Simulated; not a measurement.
# Ge4Ru4Yb2, r2SCAN: a self-consistent calculation at fixed positions

Program: an electronic-structure code (development build), plane waves with its own PAW datasets. The cell is strained, with displaced atoms. It was generated, and needn't be a real material.

## Input

Lengths are in Å, energies in eV and positions fractional. Keys for the starting density, mixing and convergence are left out.

```yaml
crystal:
  lattice:
    - [-2.258487, 2.208215, 5.013121]
    - [4.232397, -0.036708, -0.106708]
    - [2.185071, 6.35891, -4.930328]
  atoms:
    - { symbol: Ge, position: [0.049934, 0.407722, 0.299952] }
    - { symbol: Ge, position: [0.551279, 0.380141, 0.837314] }
    - { symbol: Ge, position: [0.430387, 0.600037, 0.202213] }
    - { symbol: Ge, position: [0.982122, 0.622264, 0.687695] }
    - { symbol: Ru, position: [0.129184, 0.221466, 0.622551] }
    - { symbol: Ru, position: [0.643342, 0.247294, 0.144718] }
    - { symbol: Ru, position: [0.368165, 0.729017, 0.914468] }
    - { symbol: Ru, position: [0.869528, 0.762179, 0.374047] }
    - { symbol: Yb, position: [0.969692, 0.998087, 0.963563] }
    - { symbol: Yb, position: [0.490021, 0.971019, 0.494777] }
kpoints:
  mp_grid: { grid: [4, 5, 3], shift: [0.5, 0.0, 0.0] }
magnetization:
  spin_polarized: false
scf:
  occupations: { method: fermi_dirac }
  lower_state_search: standard
hamiltonian:
  pseudopotentials: { kind: paw }
  xc: r2scan
basis:
  ecutwfc: 500
```

## Result

- Free energy: -68391.0355 eV per cell, -6839.1036 eV per atom (its zero depends on the PAW datasets)
- Energy extrapolated to zero smearing: -68390.8562 eV per cell
- Valence electrons: 168
- k-points at the start of the run: 30
- Spin: not polarised

Electrons near each atom are the smooth valence density's integral over a sphere (radii in Å: Ge 1.40, Ru 1.40, Yb 1.40). The spheres may overlap, only waves up to 11 Å⁻¹ are summed, and the values aren't ionic charges.

| Atom | Electrons |
|---|---|
| Ge 1 | 13.60 |
| Ge 2 | 13.37 |
| Ge 3 | 13.64 |
| Ge 4 | 13.56 |
| Ru 5 | 15.37 |
| Ru 6 | 15.45 |
| Ru 7 | 15.46 |
| Ru 8 | 15.34 |
| Yb 9 | 22.01 |
| Yb 10 | 21.97 |

Long-wave Fourier components of the smooth valence density, as its integral over the cell times exp(-iG·r), in electrons:

| h k l | d, Å | Re | Im |
|---|---|---|---|
| 0 0 1 | 7.804 | 1.88 | -1.68 |
| 1 0 0 | 5.265 | 1.78 | -0.34 |
| 1 0 -1 | 4.934 | -16.0 | -3.65 |
| 1 -1 -1 | 3.959 | 7.00 | -4.84 |
| 1 0 1 | 3.956 | 9.17 | 11.2 |
| 0 0 2 | 3.902 | 7.58 | 10.8 |
| 0 1 0 | 3.818 | 4.57 | 4.20 |
| 1 -1 0 | 3.785 | -1.35 | 6.51 |
| 0 1 1 | 3.675 | -3.38 | 3.15 |
| 1 0 -2 | 3.559 | -2.22 | -2.10 |
| 1 -1 -2 | 3.321 | 0.27 | -3.99 |
| 0 1 -1 | 3.227 | -4.91 | -9.28 |
| 1 -1 1 | 3.034 | 31.3 | 9.76 |
| 0 1 2 | 2.984 | 31.0 | 11.9 |

This state isn't known to be the ground state.
